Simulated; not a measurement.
# Cu2H, HSE06: a self-consistent calculation at fixed positions

Program: an electronic-structure code (development build), plane waves with its own PAW datasets. The cell is a known structure type with other elements put in, then strained and with its atoms displaced. It was generated, and needn't be a real material.

## Input

Lengths are in Å, energies in eV and positions fractional. Keys for the starting density, mixing and convergence are left out.

```yaml
crystal:
  lattice:
    - [2.831352, 0.019094, 0.03001]
    - [-1.39914, 2.488226, -0.034014]
    - [0.04885, -0.035731, 4.657222]
  atoms:
    - { symbol: Cu, position: [0.617561, 0.351577, 0.79277], spin: 1.0 }
    - { symbol: Cu, position: [0.386636, 0.63089, 0.252863], spin: 1.0 }
    - { symbol: H, position: [0.069154, 0.118525, 0.044122] }
kpoints:
  mp_grid: { grid: [4, 4, 2], shift: [0, 0, 0] }
magnetization:
  spin_polarized: true
scf:
  occupations: { method: fermi_dirac, width: 0.014 }
hamiltonian:
  pseudopotentials: { kind: paw }
  xc: hse06
basis:
  ecutwfc: 420
```

## Result

The hybrid ran on the mesh above. Its free energy and density were then corrected to a 7×7×4 mesh, by adding the change that a PBE run showed between the two meshes.

- Free energy: -13263.3216 eV per cell, -4421.1072 eV per atom (its zero depends on the PAW datasets)
- Valence electrons: 39
- k-points at the start of the run: 20
- Spin: collinear
- Total spin moment of the cell: about 0.2 μB

Electrons near each atom are the smooth valence density's integral over a sphere (radii in Å: Cu 1.40, H 0.66). The spheres may overlap, only waves up to 11 Å⁻¹ are summed, and the values aren't ionic charges. The spin moments are the program's own, from other spheres that don't overlap.

| Atom | Electrons | Spin moment, μB |
|---|---|---|
| Cu 1 | 18.35 | 0.02 |
| Cu 2 | 18.45 | 0.01 |
| H 3 | 0.65 | 0.00 |

Long-wave Fourier components of the smooth valence density, as its integral over the cell times exp(-iG·r), in electrons:

| h k l | d, Å | Re | Im |
|---|---|---|---|
| 0 0 1 | 4.656 | 4.94 | -0.82 |
| 0 1 0 | 2.497 | -16.6 | -1.36 |
| 1 0 0 | 2.477 | -19.3 | 0.00 |
| 1 -1 0 | 2.448 | -0.29 | 0.22 |
| 0 0 2 | 2.328 | -23.2 | 6.69 |
| 0 1 -1 | 2.215 | -20.0 | -4.34 |
| 1 0 1 | 2.197 | -17.9 | 2.53 |
| 1 -1 1 | 2.191 | 24.1 | -5.06 |
| 0 1 1 | 2.187 | 16.8 | -1.85 |
| 1 0 -1 | 2.177 | 14.1 | 1.72 |
| 1 -1 -1 | 2.144 | -23.5 | -1.54 |
| 0 1 -2 | 1.716 | 8.38 | 2.83 |
| 1 -1 2 | 1.709 | 5.56 | -2.01 |
| 1 0 2 | 1.706 | 10.8 | -3.56 |

This state isn't known to be the ground state.
